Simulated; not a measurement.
# SnHfPd, a composed functional: a self-consistent calculation at fixed positions

Program: an electronic-structure code (development build), plane waves with its own PAW datasets. The cell is strained, with displaced atoms. It was generated, and needn't be a real material.

## Input

Lengths are in Å, energies in eV and positions fractional. Keys for the starting density, mixing and convergence are left out.

```yaml
crystal:
  lattice:
    - [0.100326, 3.018552, 3.168084]
    - [3.182548, -0.045234, 3.313643]
    - [3.135952, 3.117516, 0.001362]
  atoms:
    - { symbol: Sn, position: [0.537336, 0.508689, 0.465482] }
    - { symbol: Hf, position: [0.025088, 0.963008, 0.034186] }
    - { symbol: Pd, position: [0.279864, 0.306848, 0.224934] }
kpoints:
  mp_grid: { grid: [5, 5, 5], shift: [0.0, 0.5, 0.5] }
magnetization:
  spin_polarized: false
scf:
  occupations: { method: fermi_dirac, width: 0.021 }
  lower_state_search: "off"
hamiltonian:
  pseudopotentials: { kind: paw }
  xc: { exchange: { b88: 0.1, slater: 0.9 }, correlation: vwn5 }
basis:
  ecutwfc: 420
```

## Result

- Free energy: -28282.7262 eV per cell, -9427.5754 eV per atom (its zero depends on the PAW datasets)
- Energy extrapolated to zero smearing: -28282.7262 eV per cell
- Valence electrons: 58
- k-points at the start of the run: 63
- Spin: not polarised

Electrons near each atom are the smooth valence density's integral over a sphere (radii in Å: Sn 1.40, Hf 1.40, Pd 1.40). The spheres may overlap, only waves up to 11 Å⁻¹ are summed, and the values aren't ionic charges.

| Atom | Electrons |
|---|---|
| Sn 1 | 12.55 |
| Hf 2 | 24.06 |
| Pd 3 | 17.76 |

Long-wave Fourier components of the smooth valence density, as the integral over the cell of the density times exp(-iG·r), in electrons:

| h k l | d, Å | Re | Im |
|---|---|---|---|
| 0 1 0 | 3.717 | 4.69 | -7.54 |
| 1 1 1 | 3.651 | 14.8 | 10.3 |
| 0 0 1 | 3.650 | 11.8 | -19.4 |
| 1 0 0 | 3.500 | 7.36 | -13.6 |
| 1 1 0 | 3.235 | 16.0 | 5.30 |
| 0 1 1 | 3.106 | 14.3 | 4.04 |
| 1 0 1 | 3.088 | 12.9 | -6.22 |
| 1 2 1 | 2.295 | 26.6 | -5.50 |
| 0 1 -1 | 2.287 | 26.2 | 0.05 |
| 1 1 2 | 2.211 | 26.8 | -5.79 |
| 1 0 -1 | 2.190 | 26.5 | -4.61 |
| 2 1 1 | 2.184 | 25.3 | -10.2 |
| 1 -1 0 | 2.170 | 26.0 | -4.67 |
| 1 2 0 | 1.983 | 12.3 | 9.75 |

This state isn't known to be the ground state.
